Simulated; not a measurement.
# Nb2Co2F8, PBE: a self-consistent calculation at fixed positions

Program: an electronic-structure code (development build), plane waves with its own PAW datasets. The cell is a known structure type with other elements put in, then strained and with its atoms displaced. It was generated, and needn't be a real material.

## Input

Lengths are in Å, energies in eV and positions fractional. Keys for the starting density, mixing and convergence are left out.

```yaml
crystal:
  lattice:
    - [3.876635, 0.059931, 0.016742]
    - [1.834172, -6.925742, -0.221496]
    - [-0.023286, -0.183978, -5.402312]
  atoms:
    - { symbol: Nb, position: [0.165127, 0.701743, 0.021056] }
    - { symbol: Nb, position: [0.802026, 0.310263, 0.541152] }
    - { symbol: Co, position: [0.59736, 0.83304, 0.479985] }
    - { symbol: Co, position: [0.434778, 0.170605, 0.014364] }
    - { symbol: F, position: [0.321461, 0.413304, 0.795306] }
    - { symbol: F, position: [0.683996, 0.616768, 0.291474] }
    - { symbol: F, position: [0.321359, 0.333767, 0.276068] }
    - { symbol: F, position: [0.665303, 0.684373, 0.766621] }
    - { symbol: F, position: [0.540922, 0.922912, 0.187227] }
    - { symbol: F, position: [0.417083, 0.047953, 0.650624] }
    - { symbol: F, position: [0.91379, 0.172072, 0.977942] }
    - { symbol: F, position: [0.056633, 0.854904, 0.480099] }
kpoints:
  mp_grid: { grid: [5, 3, 4], shift: [0.5, 0.5, 0.0] }
magnetization:
  spin_polarized: false
scf:
  occupations: { method: fermi_dirac }
  lower_state_search: "off"
hamiltonian:
  pseudopotentials: { kind: paw }
  xc: pbe
basis:
  ecutwfc: 420
```

## Result

- Free energy: -25814.7649 eV per cell, -2151.2304 eV per atom (its zero depends on the PAW datasets)
- Energy extrapolated to zero smearing: -25814.4246 eV per cell
- Valence electrons: 116
- k-points at the start of the run: 31
- Spin: not polarised

Electrons near each atom are the smooth valence density's integral over a sphere (radii in Å: Nb 1.40, Co 1.39, F 0.96). The spheres may overlap, only waves up to 11 Å⁻¹ are summed, and the values aren't ionic charges.

| Atom | Electrons |
|---|---|
| Nb 1 | 10.90 |
| Nb 2 | 10.88 |
| Co 3 | 18.77 |
| Co 4 | 17.28 |
| F 5 | 6.69 |
| F 6 | 6.73 |
| F 7 | 6.70 |
| F 8 | 6.74 |
| F 9 | 6.86 |
| F 10 | 6.72 |
| F 11 | 6.73 |
| F 12 | 6.74 |

Long-wave Fourier components of the smooth valence density, as its integral over the cell times exp(-iG·r), in electrons:

| h k l | d, Å | Re | Im |
|---|---|---|---|
| 0 1 0 | 6.941 | 10.9 | 1.95 |
| 0 0 1 | 5.393 | -1.24 | -2.60 |
| 0 1 1 | 4.404 | 3.36 | -19.3 |
| 0 1 -1 | 4.127 | -7.25 | -14.6 |
| 1 0 0 | 3.762 | -27.9 | 2.47 |
| 1 1 0 | 3.704 | -22.1 | 1.30 |
| 0 2 0 | 3.471 | -26.0 | 3.59 |
| 1 0 -1 | 3.122 | -0.52 | -22.2 |
| 1 1 1 | 3.069 | 3.61 | 23.4 |
| 1 0 1 | 3.050 | 1.19 | -16.0 |
| 1 1 -1 | 3.038 | 1.37 | 13.9 |
| 1 -1 0 | 3.016 | 0.52 | -0.27 |
| 0 2 1 | 3.012 | 1.59 | -31.9 |
| 1 2 0 | 2.928 | -1.53 | -5.87 |

This state isn't known to be the ground state.
